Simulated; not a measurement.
# Ge4Ir4Ca3, PBE: a self-consistent calculation at fixed positions

Program: an electronic-structure code (development build), plane waves with its own PAW datasets. The cell is a slab in vacuum. It was generated, and needn't be a real material.

## Input

Lengths are in Å, energies in eV and positions fractional. Keys for the starting density, mixing and convergence are left out.

```yaml
crystal:
  lattice:
    - [6.105451, 0.0, 0.0]
    - [-2.138325, 6.168931, 0.0]
    - [0.0, 0.0, 17.303006]
  atoms:
    - { symbol: Ge, position: [0.093733, 0.09533, 0.057137] }
    - { symbol: Ge, position: [0.656548, 0.298289, 0.168269] }
    - { symbol: Ge, position: [0.125885, 0.135787, 0.275256] }
    - { symbol: Ge, position: [0.292311, 0.674398, 0.168446] }
    - { symbol: Ir, position: [0.430544, 0.45232, 0.247395] }
    - { symbol: Ir, position: [0.0136, 0.29944, 0.165093] }
    - { symbol: Ir, position: [0.429735, 0.433793, 0.087937] }
    - { symbol: Ir, position: [0.287144, 0.030629, 0.166303] }
    - { symbol: Ca, position: [0.534737, 0.036763, 0.02023] }
    - { symbol: Ca, position: [0.02104, 0.531694, 0.018679] }
    - { symbol: Ca, position: [0.785151, 0.801737, 0.169704] }
kpoints:
  mp_grid: { grid: [3, 3, 1], shift: [0.0, 0.0, 0.0] }
magnetization:
  spin_polarized: false
scf:
  occupations: { method: fermi_dirac }
  lower_state_search: "off"
hamiltonian:
  pseudopotentials: { kind: paw }
  xc: pbe
basis:
  ecutwfc: 420
```

## Result

- Free energy: -70370.9363 eV per cell, -6397.3578 eV per atom (its zero depends on the PAW datasets)
- Energy extrapolated to zero smearing: -70370.8666 eV per cell
- Valence electrons: 154
- k-points at the start of the run: 5
- Spin: not polarised

Electrons near each atom are the smooth valence density's integral over a sphere (radii in Å: Ge 1.40, Ir 1.40, Ca 1.40). The spheres may overlap, only waves up to 11 Å⁻¹ are summed, and the values aren't ionic charges.

| Atom | Electrons |
|---|---|
| Ge 1 | 13.37 |
| Ge 2 | 13.95 |
| Ge 3 | 13.36 |
| Ge 4 | 13.58 |
| Ir 5 | 16.15 |
| Ir 6 | 16.43 |
| Ir 7 | 16.15 |
| Ir 8 | 16.41 |
| Ca 9 | 8.44 |
| Ca 10 | 8.43 |
| Ca 11 | 8.58 |

Long-wave Fourier components of the smooth valence density, as the integral over the cell of the density times exp(-iG·r), in electrons:

| h k l | d, Å | Re | Im |
|---|---|---|---|
| 0 0 1 | 17.303 | 79.7 | -108 |
| 0 0 2 | 8.652 | -27.8 | -81.9 |
| 0 1 0 | 6.169 | -6.11 | -37.2 |
| 0 1 1 | 5.811 | -29.4 | -9.08 |
| 0 1 -1 | 5.811 | 25.6 | -22.2 |
| 1 0 0 | 5.769 | -4.56 | -36.6 |
| 0 0 3 | 5.768 | -37.2 | -5.41 |
| 1 0 1 | 5.473 | -29.4 | -8.81 |
| 1 0 -1 | 5.473 | 26.3 | -19.8 |
| 1 -1 0 | 5.135 | 24.4 | 1.77 |
| 0 1 2 | 5.023 | -9.23 | 14.1 |
| 0 1 -2 | 5.023 | 21.2 | 3.82 |
| 1 -1 1 | 4.923 | 2.54 | -24.6 |
| 1 -1 -1 | 4.923 | -1.61 | 23.4 |

This state isn't known to be the ground state.
